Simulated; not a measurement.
# H8Ca2B2, a composed functional: a self-consistent calculation at fixed positions

Program: an electronic-structure code (development build), plane waves with its own PAW datasets. The cell is a known structure type with other elements put in, at an estimated volume. It was generated, and needn't be a real material.

## Input

Lengths are in Å, energies in eV and positions fractional. Keys for the starting density, mixing and convergence are left out.

```yaml
crystal:
  lattice:
    - [-7.018987, 0.0, 0.0]
    - [0.0, -2.887847, 2.87963]
    - [0.0, 2.887847, 2.87963]
  atoms:
    - { symbol: H, position: [0.75, 0.19602, 0.7549] }
    - { symbol: H, position: [0.25, 0.7549, 0.19602] }
    - { symbol: Ca, position: [0.0, 0.0, 0.0] }
    - { symbol: Ca, position: [0.5, 0.0, 0.0] }
    - { symbol: B, position: [0.75, 0.016, 0.48496] }
    - { symbol: B, position: [0.25, 0.48496, 0.016] }
    - { symbol: H, position: [0.90376, 0.82263, 0.47225] }
    - { symbol: H, position: [0.09624, 0.47225, 0.82263] }
    - { symbol: H, position: [0.59624, 0.82263, 0.47225] }
    - { symbol: H, position: [0.40376, 0.47225, 0.82263] }
    - { symbol: H, position: [0.75, 0.2399, 0.25086] }
    - { symbol: H, position: [0.25, 0.25086, 0.2399] }
kpoints:
  mp_grid: { grid: [3, 5, 5], shift: [0.0, 0.5, 0.5] }
magnetization:
  spin_polarized: false
scf:
  occupations: { method: fermi_dirac, width: 0.1095 }
  lower_state_search: "off"
hamiltonian:
  pseudopotentials: { kind: paw }
  xc: { exchange: { pbe: 0.89, rpw86: 0.11 }, correlation: pbe }
basis:
  ecutwfc: 420
```

## Result

- Free energy: -4079.4246 eV per cell, -339.9521 eV per atom (its zero depends on the PAW datasets)
- Energy extrapolated to zero smearing: -4079.3487 eV per cell
- Valence electrons: 34
- k-points at the start of the run: 18
- Spin: not polarised

Electrons near each atom are the smooth valence density's integral over a sphere (radii in Å: H 0.66, Ca 1.40, B 1.15). The spheres may overlap, only waves up to 11 Å⁻¹ are summed, and the values aren't ionic charges.

| Atom | Electrons |
|---|---|
| H 1 | 0.74 |
| H 2 | 0.74 |
| Ca 3 | 8.67 |
| Ca 4 | 8.67 |
| B 5 | 3.24 |
| B 6 | 3.24 |
| H 7 | 0.72 |
| H 8 | 0.72 |
| H 9 | 0.72 |
| H 10 | 0.72 |
| H 11 | 0.73 |
| H 12 | 0.73 |

Long-wave Fourier components of the smooth valence density, as its integral over the cell times exp(-iG·r), in electrons:

| h k l | d, Å | Re | Im |
|---|---|---|---|
| 0 0 1 | 4.078 | 13.5 | -0.76 |
| 0 1 0 | 4.078 | 13.5 | -0.76 |
| 1 0 1 | 3.526 | -0.52 | -4.97 |
| 1 0 -1 | 3.526 | 0.52 | -4.97 |
| 1 1 0 | 3.526 | 0.52 | 4.97 |
| 1 -1 0 | 3.526 | -0.52 | 4.97 |
| 2 0 0 | 3.510 | 7.10 | 0.00 |
| 0 1 -1 | 2.888 | 6.89 | 0.00 |
| 0 1 1 | 2.880 | 7.56 | -2.26 |
| 1 1 -1 | 2.671 | 1.02 | 0.00 |
| 1 -1 1 | 2.671 | -1.02 | 0.00 |
| 2 0 1 | 2.660 | 9.67 | 1.74 |
| 2 0 -1 | 2.660 | 9.67 | -1.74 |
| 2 1 0 | 2.660 | 9.67 | 1.74 |

This state isn't known to be the ground state.
